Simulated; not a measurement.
# CaMg2Si2, PBE: a self-consistent calculation at fixed positions

Program: an electronic-structure code (development build), plane waves with its own PAW datasets. The cell is a known structure type with other elements put in, at an estimated volume. It was generated, and needn't be a real material.

## Input

Lengths are in Å, energies in eV and positions fractional. Keys for the starting density, mixing and convergence are left out.

```yaml
crystal:
  lattice:
    - [2.095368, 3.629283, 0.0]
    - [-2.095368, 3.629283, 0.0]
    - [0.0, 0.0, 6.884779]
  atoms:
    - { symbol: Ca, position: [0.0, 0.0, 0.0] }
    - { symbol: Mg, position: [0.3333, 0.3334, 0.6342] }
    - { symbol: Mg, position: [0.6667, 0.6666, 0.3658] }
    - { symbol: Si, position: [0.3333, 0.3334, 0.2507] }
    - { symbol: Si, position: [0.6667, 0.6666, 0.7493] }
kpoints:
  mp_grid: { grid: [5, 5, 3], shift: [0.0, 0.0, 0.5] }
magnetization:
  spin_polarized: false
scf:
  occupations: { method: fermi_dirac }
  lower_state_search: "off"
hamiltonian:
  pseudopotentials: { kind: paw }
  xc: pbe
basis:
  ecutwfc: 420
```

## Result

- Free energy: -6936.0788 eV per cell, -1387.2158 eV per atom (its zero depends on the PAW datasets)
- Energy extrapolated to zero smearing: -6936.0212 eV per cell
- Valence electrons: 38
- k-points at the start of the run: 24
- Spin: not polarised

Electrons near each atom are the smooth valence density's integral over a sphere (radii in Å: Ca 1.40, Mg 1.40, Si 1.40). The spheres may overlap, only waves up to 11 Å⁻¹ are summed, and the values aren't ionic charges.

| Atom | Electrons |
|---|---|
| Ca 1 | 8.53 |
| Mg 2 | 9.19 |
| Mg 3 | 9.19 |
| Si 4 | 3.35 |
| Si 5 | 3.35 |

Long-wave Fourier components of the smooth valence density, as its integral over the cell times exp(-iG·r), in electrons:

| h k l | d, Å | Re | Im |
|---|---|---|---|
| 0 0 1 | 6.885 | -3.53 | 0.00 |
| 0 1 0 | 3.629 | -2.94 | 0.00 |
| 1 0 0 | 3.629 | -2.93 | 0.00 |
| 1 1 0 | 3.629 | -2.93 | 0.00 |
| 0 0 2 | 3.442 | 1.38 | 0.00 |
| 0 1 1 | 3.211 | 17.9 | 0.00 |
| 0 1 -1 | 3.211 | 3.63 | 0.00 |
| 1 1 1 | 3.211 | 3.62 | 0.00 |
| 1 1 -1 | 3.211 | 17.9 | 0.00 |
| 1 0 1 | 3.211 | 17.9 | 0.00 |
| 1 0 -1 | 3.211 | 3.62 | 0.00 |
| 0 1 2 | 2.498 | -5.14 | 0.00 |
| 0 1 -2 | 2.498 | 17.1 | 0.00 |
| 1 0 2 | 2.498 | -5.15 | 0.00 |

This state isn't known to be the ground state.
